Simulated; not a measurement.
# TmH2CaF2, PBE: a self-consistent calculation at fixed positions

Program: an electronic-structure code (development build), plane waves with its own PAW datasets. The cell is a stack of two films. It was generated, and needn't be a real material.

## Input

Lengths are in Å, energies in eV and positions fractional. Keys for the starting density, mixing and convergence are left out.

```yaml
crystal:
  lattice:
    - [4.054461, -0.154921, 0.019354]
    - [1.988688, -3.321316, 0.089047]
    - [0.034504, -0.170263, 7.291203]
  atoms:
    - { symbol: Tm, position: [0.12539, 0.824097, 0.161311] }
    - { symbol: H, position: [0.473309, 0.135616, 0.256888] }
    - { symbol: H, position: [0.800538, 0.479642, 0.09178] }
    - { symbol: Ca, position: [0.298587, 0.883248, 0.511334] }
    - { symbol: F, position: [0.162338, 0.446482, 0.851044] }
    - { symbol: F, position: [0.899117, 0.578525, 0.747955] }
kpoints:
  mp_grid: { grid: [5, 6, 3], shift: [0.0, 0.5, 0.5] }
magnetization:
  spin_polarized: false
scf:
  occupations: { method: fermi_dirac }
  lower_state_search: "off"
hamiltonian:
  pseudopotentials: { kind: paw }
  xc: pbe
basis:
  ecutwfc: 420
```

## Result

- Free energy: -16368.0394 eV per cell, -2728.0066 eV per atom (its zero depends on the PAW datasets)
- Energy extrapolated to zero smearing: -16367.8578 eV per cell
- Valence electrons: 49
- k-points at the start of the run: 45
- Spin: not polarised

Electrons near each atom are the smooth valence density's integral over a sphere (radii in Å: Tm 1.40, H 0.66, Ca 1.40, F 0.96). The spheres may overlap, only waves up to 11 Å⁻¹ are summed, and the values aren't ionic charges.

| Atom | Electrons |
|---|---|
| Tm 1 | 20.91 |
| H 2 | 0.65 |
| H 3 | 0.66 |
| Ca 4 | 8.51 |
| F 5 | 7.37 |
| F 6 | 7.37 |

Long-wave Fourier components of the smooth valence density, as its integral over the cell times exp(-iG·r), in electrons:

| h k l | d, Å | Re | Im |
|---|---|---|---|
| 0 0 1 | 7.285 | 7.04 | -7.08 |
| 0 0 2 | 3.642 | -9.13 | -11.9 |
| 1 1 0 | 3.479 | 8.05 | 2.05 |
| 1 0 0 | 3.399 | 16.8 | -18.4 |
| 0 1 0 | 3.240 | 1.48 | 18.6 |
| 1 1 1 | 3.181 | 5.97 | -11.7 |
| 1 0 -1 | 3.100 | 18.1 | -0.02 |
| 1 1 -1 | 3.099 | 0.52 | 29.9 |
| 1 0 1 | 3.060 | 0.86 | -5.43 |
| 0 1 1 | 3.014 | 6.05 | -11.8 |
| 0 1 -1 | 2.910 | -13.7 | 16.7 |
| 1 1 2 | 2.559 | 2.07 | -23.1 |
| 1 0 -2 | 2.506 | -4.43 | 5.49 |
| 0 1 2 | 2.480 | 18.6 | -13.4 |

This state isn't known to be the ground state.
